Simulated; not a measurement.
# S2YbNa, a composed functional: a self-consistent calculation at fixed positions

Program: an electronic-structure code (development build), plane waves with its own PAW datasets. The cell matches entry 1537918 of the Crystallography Open Database, at 0.984 times its volume per atom.

## Input

Lengths are in Å, energies in eV and positions fractional. Keys for the starting density, mixing and convergence are left out.

```yaml
crystal:
  lattice:
    - [1.94477453, 1.12281632, 6.63180051]
    - [-1.94477453, 1.12281632, 6.63180051]
    - [0.0, -2.24563264, 6.63180051]
  atoms:
    - { symbol: S, position: [0.26, 0.26, 0.26] }
    - { symbol: S, position: [0.74, 0.74, 0.74] }
    - { symbol: Yb, position: [0.0, 0.0, 0.0], spin: 1.0 }
    - { symbol: Na, position: [0.5, 0.5, 0.5] }
kpoints:
  mp_grid: { grid: [5, 5, 5], shift: [0, 0, 0] }
magnetization:
  spin_polarized: true
scf:
  occupations: { method: fermi_dirac }
hamiltonian:
  pseudopotentials: { kind: paw }
  xc: { preset: r2scan0, exx: 0.363 }
basis:
  ecutwfc: 500
```

## Result

- Free energy: -17106.2256 eV per cell, -4276.5564 eV per atom (its zero depends on the PAW datasets)
- Energy extrapolated to zero smearing: -17106.2256 eV per cell
- Valence electrons: 45
- k-points at the start of the run: 19
- Spin: collinear
- Total spin moment of the cell: about 1.0 μB

Electrons near each atom are the smooth valence density's integral over a sphere (radii in Å: S 1.32, Yb 1.40, Na 1.40). The spheres may overlap, only waves up to 11 Å⁻¹ are summed, and the values aren't ionic charges. The spin moments are the program's own, from other spheres that don't overlap.

| Atom | Electrons | Spin moment, μB |
|---|---|---|
| S 1 | 5.49 | 0.00 |
| S 2 | 5.49 | 0.00 |
| Yb 3 | 21.84 | 1.00 |
| Na 4 | 8.24 | 0.00 |

Long-wave Fourier components of the smooth valence density, as the integral over the cell of the density times exp(-iG·r), in electrons:

| h k l | d, Å | Re | Im |
|---|---|---|---|
| 1 1 1 | 6.632 | 15.3 | 0.00 |
| 0 0 1 | 3.321 | 9.79 | 0.00 |
| 0 1 0 | 3.321 | 9.79 | 0.00 |
| 1 0 0 | 3.321 | 9.79 | 0.00 |
| 2 2 2 | 3.316 | 18.2 | 0.00 |
| 0 1 1 | 3.191 | 17.6 | 0.00 |
| 1 0 1 | 3.191 | 17.6 | 0.00 |
| 1 1 0 | 3.191 | 17.6 | 0.00 |
| 1 1 2 | 2.789 | 26.5 | 0.00 |
| 1 2 1 | 2.789 | 26.5 | 0.00 |
| 2 1 1 | 2.789 | 26.5 | 0.00 |
| 1 2 2 | 2.571 | 7.18 | 0.00 |
| 2 1 2 | 2.571 | 7.18 | 0.00 |
| 2 2 1 | 2.571 | 7.18 | 0.00 |

This state isn't known to be the ground state.
